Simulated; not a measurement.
# Pr2O2I2, r2SCAN: a self-consistent calculation at fixed positions

Program: an electronic-structure code (development build), plane waves with its own PAW datasets. The cell matches entry 1530611 of the Crystallography Open Database, at 1.013 times its volume per atom.

## Input

Lengths are in Å, energies in eV and positions fractional. Keys for the starting density, mixing and convergence are left out.

```yaml
crystal:
  lattice:
    - [4.10370339, 0.0, 0.0]
    - [0.0, 4.10370339, 0.0]
    - [0.0, 0.0, 9.20169615]
  atoms:
    - { symbol: Pr, position: [0.0, 0.5, 0.131] }
    - { symbol: Pr, position: [0.5, 0.0, 0.869] }
    - { symbol: O, position: [0.0, 0.0, 0.0] }
    - { symbol: O, position: [0.5, 0.5, 0.0] }
    - { symbol: I, position: [0.0, 0.5, 0.672] }
    - { symbol: I, position: [0.5, 0.0, 0.328] }
kpoints:
  mp_grid: { grid: [5, 5, 2], shift: [0.5, 0.5, 0.0] }
magnetization:
  spin_polarized: false
scf:
  occupations: { method: fermi_dirac }
  lower_state_search: standard
hamiltonian:
  pseudopotentials: { kind: paw }
  xc: r2scan
basis:
  ecutwfc: 500
```

## Result

- Free energy: -30100.2542 eV per cell, -5016.7090 eV per atom (its zero depends on the PAW datasets)
- Energy extrapolated to zero smearing: -30099.9083 eV per cell
- Valence electrons: 72
- k-points at the start of the run: 26 (the crystal's symmetry wasn't imposed)
- Spin: not polarised

Electrons near each atom are the smooth valence density's integral over a sphere (radii in Å: Pr 1.40, O 0.95, I 1.40). The spheres may overlap, only waves up to 11 Å⁻¹ are summed, and the values aren't ionic charges.

| Atom | Electrons |
|---|---|
| Pr 1 | 10.38 |
| Pr 2 | 10.38 |
| O 3 | 5.71 |
| O 4 | 5.71 |
| I 5 | 15.15 |
| I 6 | 15.15 |

Long-wave Fourier components of the smooth valence density, as its integral over the cell times exp(-iG·r), in electrons:

| h k l | d, Å | Re | Im |
|---|---|---|---|
| 0 0 1 | 9.202 | 12.5 | 0.00 |
| 0 0 2 | 4.601 | -5.23 | 0.00 |
| 0 1 1 | 3.748 | 0.00 | -10.6 |
| 0 1 -1 | 3.748 | 0.00 | 10.6 |
| 1 0 1 | 3.748 | 0.00 | 10.6 |
| 1 0 -1 | 3.748 | 0.00 | -10.6 |
| 0 0 3 | 3.067 | 20.6 | 0.00 |
| 0 1 2 | 3.062 | 0.00 | 28.6 |
| 0 1 -2 | 3.062 | 0.00 | -28.6 |
| 1 0 2 | 3.062 | 0.00 | -28.6 |
| 1 0 -2 | 3.062 | 0.00 | 28.6 |
| 1 1 0 | 2.902 | -21.3 | 0.00 |
| 1 -1 0 | 2.902 | -21.3 | 0.00 |
| 1 1 1 | 2.767 | 10.7 | 0.00 |

This state isn't known to be the ground state.
